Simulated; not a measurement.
# Sc4Ru4, PBE: a self-consistent calculation at fixed positions

Program: an electronic-structure code (development build), plane waves with its own PAW datasets. The cell is strained, with displaced atoms. It was generated, and needn't be a real material.

## Input

Lengths are in Å, energies in eV and positions fractional. Keys for the starting density, mixing and convergence are left out.

```yaml
crystal:
  lattice:
    - [6.336253, 3.165581, -0.012201]
    - [-0.011505, 6.354171, -0.024861]
    - [0.000115, -0.01243, 3.170085]
  atoms:
    - { symbol: Sc, position: [0.256466, 0.11612, 0.476864] }
    - { symbol: Sc, position: [0.276411, 0.605591, 0.51534] }
    - { symbol: Sc, position: [0.73638, 0.367525, 0.448066] }
    - { symbol: Sc, position: [0.748022, 0.867014, 0.442839] }
    - { symbol: Ru, position: [0.009328, 0.000175, 0.035957] }
    - { symbol: Ru, position: [0.00145, 0.481497, 0.002111] }
    - { symbol: Ru, position: [0.481818, 0.269368, 0.95215] }
    - { symbol: Ru, position: [0.482046, 0.754332, 0.004168] }
kpoints:
  mp_grid: { grid: [3, 3, 6], shift: [0.5, 0.5, 0.5] }
magnetization:
  spin_polarized: false
scf:
  occupations: { method: fermi_dirac }
  lower_state_search: "off"
hamiltonian:
  pseudopotentials: { kind: paw }
  xc: pbe
basis:
  ecutwfc: 420
```

## Result

- Free energy: -32061.0661 eV per cell, -4007.6333 eV per atom (its zero depends on the PAW datasets)
- Energy extrapolated to zero smearing: -32060.9339 eV per cell
- Valence electrons: 108
- k-points at the start of the run: 27
- Spin: not polarised

Electrons near each atom are the smooth valence density's integral over a sphere (radii in Å: Sc 1.40, Ru 1.40). The spheres may overlap, only waves up to 11 Å⁻¹ are summed, and the values aren't ionic charges.

| Atom | Electrons |
|---|---|
| Sc 1 | 10.06 |
| Sc 2 | 10.14 |
| Sc 3 | 9.97 |
| Sc 4 | 9.81 |
| Ru 5 | 15.20 |
| Ru 6 | 15.17 |
| Ru 7 | 15.36 |
| Ru 8 | 15.33 |

Long-wave Fourier components of the smooth valence density, as its integral over the cell times exp(-iG·r), in electrons:

| h k l | d, Å | Re | Im |
|---|---|---|---|
| 1 0 0 | 6.342 | -2.75 | -4.11 |
| 0 1 0 | 5.689 | -1.64 | -1.98 |
| 1 1 0 | 5.673 | 2.15 | -2.16 |
| 1 -1 0 | 3.526 | 2.66 | 1.33 |
| 2 1 0 | 3.514 | -2.90 | -2.75 |
| 1 2 0 | 3.177 | 13.9 | -2.05 |
| 2 0 0 | 3.171 | 13.9 | 4.68 |
| 0 0 1 | 3.170 | 14.2 | -4.52 |
| 0 2 0 | 2.845 | 1.00 | 4.95 |
| 2 2 0 | 2.836 | 2.54 | -0.27 |
| 1 0 1 | 2.836 | 6.00 | -6.59 |
| 1 0 -1 | 2.836 | -1.85 | 2.49 |
| 0 1 -1 | 2.777 | -2.70 | 3.17 |
| 1 1 -1 | 2.776 | 3.90 | -1.06 |

This state isn't known to be the ground state.
